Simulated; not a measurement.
# Ni2CePd6, r2SCAN: a self-consistent calculation at fixed positions

Program: an electronic-structure code (development build), plane waves with its own PAW datasets. The cell is disordered. It was generated, and needn't be a real material.

## Input

Lengths are in Å, energies in eV and positions fractional. Keys for the starting density, mixing and convergence are left out.

```yaml
crystal:
  lattice:
    - [5.445512, -0.311037, 3.833017]
    - [-0.329366, 5.896103, -0.076148]
    - [-1.315769, -0.224872, 4.760416]
  atoms:
    - { symbol: Ni, position: [0.347316, 0.085096, 0.018363] }
    - { symbol: Ni, position: [0.610099, 0.746661, 0.768782] }
    - { symbol: Ce, position: [0.097692, 0.705309, 0.825773] }
    - { symbol: Pd, position: [0.511409, 0.888006, 0.343461] }
    - { symbol: Pd, position: [0.709095, 0.26543, 0.045915] }
    - { symbol: Pd, position: [0.887355, 0.468813, 0.412794] }
    - { symbol: Pd, position: [0.186016, 0.209081, 0.644156] }
    - { symbol: Pd, position: [0.319085, 0.501616, 0.203405] }
    - { symbol: Pd, position: [0.928264, 0.975568, 0.393106] }
kpoints:
  mp_grid: { grid: [3, 3, 4], shift: [0.0, 0.5, 0.5] }
magnetization:
  spin_polarized: false
scf:
  occupations: { method: methfessel_paxton, width: 0.0359 }
  lower_state_search: standard
hamiltonian:
  pseudopotentials: { kind: paw }
  xc: r2scan
basis:
  ecutwfc: 500
```

## Result

- Free energy: -60192.7245 eV per cell, -6688.0805 eV per atom (its zero depends on the PAW datasets)
- Energy extrapolated to zero smearing: -60192.7247 eV per cell
- Valence electrons: 156
- k-points at the start of the run: 18
- Spin: not polarised

Electrons near each atom are the smooth valence density's integral over a sphere (radii in Å: Ni 1.38, Ce 1.40, Pd 1.40). The spheres may overlap, only waves up to 11 Å⁻¹ are summed, and the values aren't ionic charges.

| Atom | Electrons |
|---|---|
| Ni 1 | 17.38 |
| Ni 2 | 17.28 |
| Ce 3 | 9.20 |
| Pd 4 | 17.20 |
| Pd 5 | 17.08 |
| Pd 6 | 17.16 |
| Pd 7 | 17.19 |
| Pd 8 | 17.24 |
| Pd 9 | 17.16 |

Long-wave Fourier components of the smooth valence density, as its integral over the cell times exp(-iG·r), in electrons:

| h k l | d, Å | Re | Im |
|---|---|---|---|
| 1 0 0 | 6.248 | -8.83 | -3.56 |
| 0 1 0 | 5.876 | 10.3 | -4.76 |
| 0 0 1 | 4.652 | -2.14 | -15.5 |
| 1 0 1 | 4.531 | -24.2 | -5.17 |
| 1 -1 0 | 4.488 | 0.82 | 9.36 |
| 1 1 0 | 4.099 | -20.9 | -17.0 |
| 1 -1 1 | 3.727 | -9.42 | 0.52 |
| 0 1 -1 | 3.665 | 6.85 | -14.8 |
| 0 1 1 | 3.630 | -6.99 | -9.25 |
| 1 1 1 | 3.465 | 27.9 | -4.09 |
| 1 0 -1 | 3.245 | -27.0 | -9.99 |
| 2 0 1 | 3.124 | 18.6 | -12.2 |
| 2 0 0 | 3.124 | -5.84 | 8.99 |
| 0 2 0 | 2.938 | 2.98 | 0.83 |

This state isn't known to be the ground state.
